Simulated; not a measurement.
# S4Rb4Mn2, r2SCAN: a self-consistent calculation at fixed positions

Program: an electronic-structure code (development build), plane waves with its own PAW datasets. The cell is a slab in vacuum. It was generated, and needn't be a real material.

## Input

Lengths are in Å, energies in eV and positions fractional. Keys for the starting density, mixing and convergence are left out.

```yaml
crystal:
  lattice:
    - [7.843243, 0.0, 0.0]
    - [-2.550202, 5.958811, 0.0]
    - [0.0, 0.0, 15.766161]
  atoms:
    - { symbol: S, position: [0.06108, 0.00451, 0.210343] }
    - { symbol: S, position: [0.66942, 0.302565, 0.374361] }
    - { symbol: S, position: [0.341132, 0.653653, 0.124827] }
    - { symbol: S, position: [0.866034, 0.41756, 0.066312] }
    - { symbol: Rb, position: [0.511223, 0.225212, 0.168649] }
    - { symbol: Rb, position: [0.719683, 0.854023, 0.019141] }
    - { symbol: Rb, position: [0.080673, 0.494786, 0.285103] }
    - { symbol: Rb, position: [0.646933, 0.799993, 0.290674] }
    - { symbol: Mn, position: [0.11679, 0.309103, 0.09966], spin: 4.5 }
    - { symbol: Mn, position: [0.113383, 0.800266, 0.084558], spin: -4.5 }
kpoints:
  mp_grid: { grid: [3, 3, 1], shift: [0.5, 0.0, 0.0] }
magnetization:
  spin_polarized: true
scf:
  occupations: { method: fermi_dirac, width: 0.078 }
hamiltonian:
  pseudopotentials: { kind: paw }
  xc: r2scan
basis:
  ecutwfc: 500
```

## Result

- Free energy: -24551.3870 eV per cell, -2455.1387 eV per atom (its zero depends on the PAW datasets)
- Energy extrapolated to zero smearing: -24551.3208 eV per cell
- Valence electrons: 90
- k-points at the start of the run: 5
- Spin: collinear
- Total spin moment of the cell: about 0.0 μB

Electrons near each atom are the smooth valence density's integral over a sphere (radii in Å: S 1.32, Rb 1.40, Mn 1.40). The spheres may overlap, only waves up to 11 Å⁻¹ are summed, and the values aren't ionic charges. The spin moments are the program's own, from other spheres that don't overlap.

| Atom | Electrons | Spin moment, μB |
|---|---|---|
| S 1 | 5.28 | -0.03 |
| S 2 | 5.07 | 0.49 |
| S 3 | 5.46 | 0.00 |
| S 4 | 5.35 | 0.00 |
| Rb 5 | 7.49 | 0.00 |
| Rb 6 | 7.46 | -0.01 |
| Rb 7 | 7.48 | 0.01 |
| Rb 8 | 7.46 | 0.00 |
| Mn 9 | 14.10 | 3.95 |
| Mn 10 | 13.93 | -4.22 |

Long-wave Fourier components of the smooth valence density, as its integral over the cell times exp(-iG·r), in electrons:

| h k l | d, Å | Re | Im |
|---|---|---|---|
| 0 0 1 | 15.766 | 40.0 | -58.0 |
| 0 0 2 | 7.883 | -0.18 | -33.6 |
| 1 0 0 | 7.211 | 16.8 | -5.61 |
| 1 0 1 | 6.557 | 9.79 | -20.6 |
| 1 0 -1 | 6.557 | 22.5 | -2.99 |
| 0 1 0 | 5.959 | -4.13 | 1.68 |
| 1 -1 0 | 5.864 | -4.87 | 5.13 |
| 0 1 1 | 5.574 | -0.11 | 9.24 |
| 0 1 -1 | 5.574 | 3.34 | 1.34 |
| 1 -1 1 | 5.496 | 4.18 | 6.78 |
| 1 -1 -1 | 5.496 | -1.62 | -0.49 |
| 1 0 2 | 5.321 | -15.0 | -13.9 |
| 1 0 -2 | 5.321 | 28.0 | 17.1 |
| 0 0 3 | 5.255 | 2.35 | -25.2 |

A later search on this cell and these settings reached a state 1.7 meV per atom lower, so the state above isn't the ground state.
